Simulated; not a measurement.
# KCu4P3, PBE with spin-orbit coupling: a self-consistent calculation at fixed positions

Program: an electronic-structure code (development build), plane waves with its own PAW datasets. The cell is a known structure type with other elements put in, at an estimated volume. It was generated, and needn't be a real material.

## Input

Lengths are in Å, energies in eV and positions fractional. Keys for the starting density, mixing and convergence are left out.

```yaml
crystal:
  lattice:
    - [4.068572, 0.0, 0.0]
    - [-2.034286, 3.523488, 0.0]
    - [0.0, -2.348989, 11.459939]
  atoms:
    - { symbol: K, position: [0.5, 0.0, 0.5] }
    - { symbol: Cu, position: [0.30324, 0.60648, 0.90972], spin: 1, spin_axis: [0.0, -0.2008, 0.97963] }
    - { symbol: Cu, position: [0.69676, 0.39352, 0.09028], spin: 1, spin_axis: [0.0, -0.2008, 0.97963] }
    - { symbol: Cu, position: [0.08656, 0.17312, 0.25968], spin: 1, spin_axis: [0.0, -0.2008, 0.97963] }
    - { symbol: Cu, position: [0.91344, 0.82688, 0.74032], spin: 1, spin_axis: [0.0, -0.2008, 0.97963] }
    - { symbol: P, position: [0.23407, 0.46814, 0.70221] }
    - { symbol: P, position: [0.76593, 0.53186, 0.29779] }
    - { symbol: P, position: [0.0, 0.0, 0.0] }
kpoints:
  mp_grid: { grid: [5, 5, 2], shift: [0.0, 0.5, 0.5] }
magnetization:
  noncollinear: true
  spin_orbit: true
scf:
  occupations: { method: fermi_dirac }
hamiltonian:
  pseudopotentials: { kind: paw_fr }
  xc: pbe
basis:
  ecutwfc: 420
```

## Result

- Free energy: -30306.9791 eV per cell, -3788.3724 eV per atom (its zero depends on the PAW datasets)
- Energy extrapolated to zero smearing: -30306.8892 eV per cell
- Valence electrons: 100
- k-points at the start of the run: 15
- Spin: spinor wavefunctions, with every site's spin moment under 0.01 μB

Electrons near each atom are the smooth valence density's integral over a sphere (radii in Å: K 1.40, Cu 1.40, P 1.39). The spheres may overlap, only waves up to 11 Å⁻¹ are summed, and the values aren't ionic charges.

| Atom | Electrons |
|---|---|
| K 1 | 7.88 |
| Cu 2 | 18.33 |
| Cu 3 | 18.33 |
| Cu 4 | 18.44 |
| Cu 5 | 18.44 |
| P 6 | 4.42 |
| P 7 | 4.42 |
| P 8 | 4.32 |

Long-wave Fourier components of the smooth valence density, as its integral over the cell times exp(-iG·r), in electrons:

| h k l | d, Å | Re | Im |
|---|---|---|---|
| 0 0 1 | 11.460 | 22.5 | 0.00 |
| 0 0 2 | 5.730 | -15.2 | 0.00 |
| 0 0 3 | 3.820 | 2.52 | 0.00 |
| 0 1 -1 | 3.505 | 13.3 | 0.00 |
| 1 0 0 | 3.505 | 13.3 | 0.00 |
| 1 -1 0 | 3.505 | 13.3 | 0.00 |
| 0 1 0 | 3.452 | -6.46 | 0.00 |
| 1 0 -1 | 3.452 | -6.44 | 0.00 |
| 1 -1 1 | 3.452 | -6.44 | 0.00 |
| 0 1 -2 | 3.260 | 1.09 | 0.00 |
| 1 0 1 | 3.260 | 1.07 | 0.00 |
| 1 -1 -1 | 3.260 | 1.07 | 0.00 |
| 0 1 1 | 3.136 | -57.9 | 0.00 |
| 1 0 -2 | 3.136 | -57.9 | 0.00 |

This state isn't known to be the ground state.
